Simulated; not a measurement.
# Se8Mn2Pr4S, a composed functional: a self-consistent calculation at fixed positions

Program: an electronic-structure code (development build), plane waves with its own PAW datasets. The cell is a crystal's, with a point defect. It was generated, and needn't be a real material.

## Input

Lengths are in Å, energies in eV and positions fractional. Keys for the starting density, mixing and convergence are left out.

```yaml
crystal:
  lattice:
    - [-0.045028, 5.785163, 5.810462]
    - [5.788701, -0.073042, 5.838476]
    - [5.882651, 5.907128, -0.166992]
  atoms:
    - { symbol: Se, position: [0.385445, 0.380128, 0.350799] }
    - { symbol: Se, position: [0.362067, 0.876957, 0.883885] }
    - { symbol: Se, position: [0.375224, 0.396492, 0.885287] }
    - { symbol: Se, position: [0.884156, 0.368563, 0.867534] }
    - { symbol: Se, position: [0.867052, 0.350608, 0.410397] }
    - { symbol: Se, position: [0.889751, 0.87711, 0.862028] }
    - { symbol: Se, position: [0.385797, 0.874275, 0.377954] }
    - { symbol: Se, position: [0.886201, 0.867169, 0.380408] }
    - { symbol: Mn, position: [0.986737, 0.991661, 0.005749] }
    - { symbol: Mn, position: [0.262139, 0.237631, 0.253439] }
    - { symbol: Pr, position: [0.614997, 0.610621, 0.6105] }
    - { symbol: Pr, position: [0.133282, 0.628738, 0.619716] }
    - { symbol: Pr, position: [0.644546, 0.653889, 0.11289] }
    - { symbol: Pr, position: [0.602256, 0.124043, 0.645702] }
    - { symbol: S, position: [0.266097, 0.024725, 0.619291] }
kpoints:
  mp_grid: { grid: [3, 3, 3], shift: [0.0, 0.0, 0.5] }
magnetization:
  spin_polarized: false
scf:
  occupations: { method: fermi_dirac }
  lower_state_search: "off"
hamiltonian:
  pseudopotentials: { kind: paw }
  xc: { exchange: { rpw86: 0.34, b88: 0.66 }, correlation: lyp }
basis:
  ecutwfc: 420
```

## Result

- Free energy: -80508.8211 eV per cell, -5367.2547 eV per atom (its zero depends on the PAW datasets)
- Energy extrapolated to zero smearing: -80507.7473 eV per cell
- Valence electrons: 216
- k-points at the start of the run: 14
- Spin: not polarised

Electrons near each atom are the smooth valence density's integral over a sphere (radii in Å: Se 1.40, Mn 1.40, Pr 1.40, S 1.32). The spheres may overlap, only waves up to 11 Å⁻¹ are summed, and the values aren't ionic charges.

| Atom | Electrons |
|---|---|
| Se 1 | 15.07 |
| Se 2 | 15.22 |
| Se 3 | 15.15 |
| Se 4 | 15.04 |
| Se 5 | 15.12 |
| Se 6 | 15.24 |
| Se 7 | 15.30 |
| Se 8 | 15.08 |
| Mn 9 | 14.23 |
| Mn 10 | 14.26 |
| Pr 11 | 10.53 |
| Pr 12 | 10.43 |
| Pr 13 | 10.43 |
| Pr 14 | 10.41 |
| S 15 | 5.35 |

Long-wave Fourier components of the smooth valence density, as its integral over the cell times exp(-iG·r), in electrons:

| h k l | d, Å | Re | Im |
|---|---|---|---|
| 0 0 1 | 6.940 | -5.79 | 6.49 |
| 0 1 0 | 6.794 | 5.92 | 2.12 |
| 1 0 0 | 6.752 | -2.46 | -4.91 |
| 1 1 1 | 6.683 | 3.65 | 10.1 |
| 1 1 0 | 5.904 | 4.43 | -2.28 |
| 1 0 1 | 5.880 | 1.72 | 5.42 |
| 0 1 1 | 5.857 | -1.04 | 3.35 |
| 0 1 -1 | 4.237 | 20.2 | 1.98 |
| 1 0 -1 | 4.208 | 21.8 | -4.58 |
| 1 1 2 | 4.166 | 21.0 | -4.31 |
| 1 -1 0 | 4.134 | 24.3 | -4.83 |
| 1 2 1 | 4.110 | 26.4 | -4.88 |
| 2 1 1 | 4.099 | 25.0 | -12.0 |
| 1 1 -1 | 3.615 | 14.9 | -15.3 |

This state isn't known to be the ground state.
